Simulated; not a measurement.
# La2Rb2O4, PBE: a self-consistent calculation at fixed positions

Program: an electronic-structure code (development build), plane waves with its own PAW datasets. The cell is strained, with displaced atoms. It was generated, and needn't be a real material.

## Input

Lengths are in Å, energies in eV and positions fractional. Keys for the starting density, mixing and convergence are left out.

```yaml
crystal:
  lattice:
    - [5.626684, 3.282891, -0.024743]
    - [-1.876339, 3.284238, -0.004435]
    - [-0.01739, -2.208496, 6.553057]
  atoms:
    - { symbol: La, position: [0.25196, 0.750495, 0.498152] }
    - { symbol: La, position: [0.756042, 0.250751, 0.505321] }
    - { symbol: Rb, position: [0.999781, 0.005827, 0.002106] }
    - { symbol: Rb, position: [0.500385, 0.493034, 0.99218] }
    - { symbol: O, position: [0.117438, 0.329895, 0.663128] }
    - { symbol: O, position: [0.615795, 0.820198, 0.660265] }
    - { symbol: O, position: [0.383387, 0.175502, 0.345841] }
    - { symbol: O, position: [0.883546, 0.685394, 0.348641] }
kpoints:
  mp_grid: { grid: [3, 5, 3], shift: [0.5, 0.5, 0.0] }
magnetization:
  spin_polarized: false
scf:
  occupations: { method: fermi_dirac }
  lower_state_search: "off"
hamiltonian:
  pseudopotentials: { kind: paw }
  xc: pbe
basis:
  ecutwfc: 420
```

## Result

- Free energy: -21314.9673 eV per cell, -2664.3709 eV per atom (its zero depends on the PAW datasets)
- Energy extrapolated to zero smearing: -21314.9673 eV per cell
- Valence electrons: 64
- k-points at the start of the run: 23
- Spin: not polarised

Electrons near each atom are the smooth valence density's integral over a sphere (radii in Å: La 1.40, Rb 1.40, O 0.95). The spheres may overlap, only waves up to 11 Å⁻¹ are summed, and the values aren't ionic charges.

| Atom | Electrons |
|---|---|
| La 1 | 8.37 |
| La 2 | 8.38 |
| Rb 3 | 7.48 |
| Rb 4 | 7.48 |
| O 5 | 5.64 |
| O 6 | 5.64 |
| O 7 | 5.64 |
| O 8 | 5.65 |

Long-wave Fourier components of the smooth valence density, as the integral over the cell of the density times exp(-iG·r), in electrons:

| h k l | d, Å | Re | Im |
|---|---|---|---|
| 0 0 1 | 6.547 | -15.5 | 0.82 |
| 1 0 0 | 6.418 | 0.17 | -0.03 |
| 1 0 -1 | 5.033 | 0.14 | 0.29 |
| 1 0 1 | 4.236 | -0.40 | -0.36 |
| 0 1 -1 | 3.636 | -0.24 | 0.14 |
| 0 1 0 | 3.631 | 0.00 | -0.13 |
| 0 0 2 | 3.273 | 10.8 | 0.56 |
| 1 1 -1 | 3.242 | 3.82 | 0.07 |
| 1 -1 0 | 3.215 | 5.31 | 0.25 |
| 2 0 0 | 3.209 | 2.06 | 0.44 |
| 1 0 -2 | 3.141 | -0.24 | 0.66 |
| 1 1 0 | 3.109 | -0.11 | 0.08 |
| 2 0 -1 | 3.098 | 0.56 | -0.96 |
| 1 -1 1 | 3.091 | -0.68 | 0.04 |

This state isn't known to be the ground state.
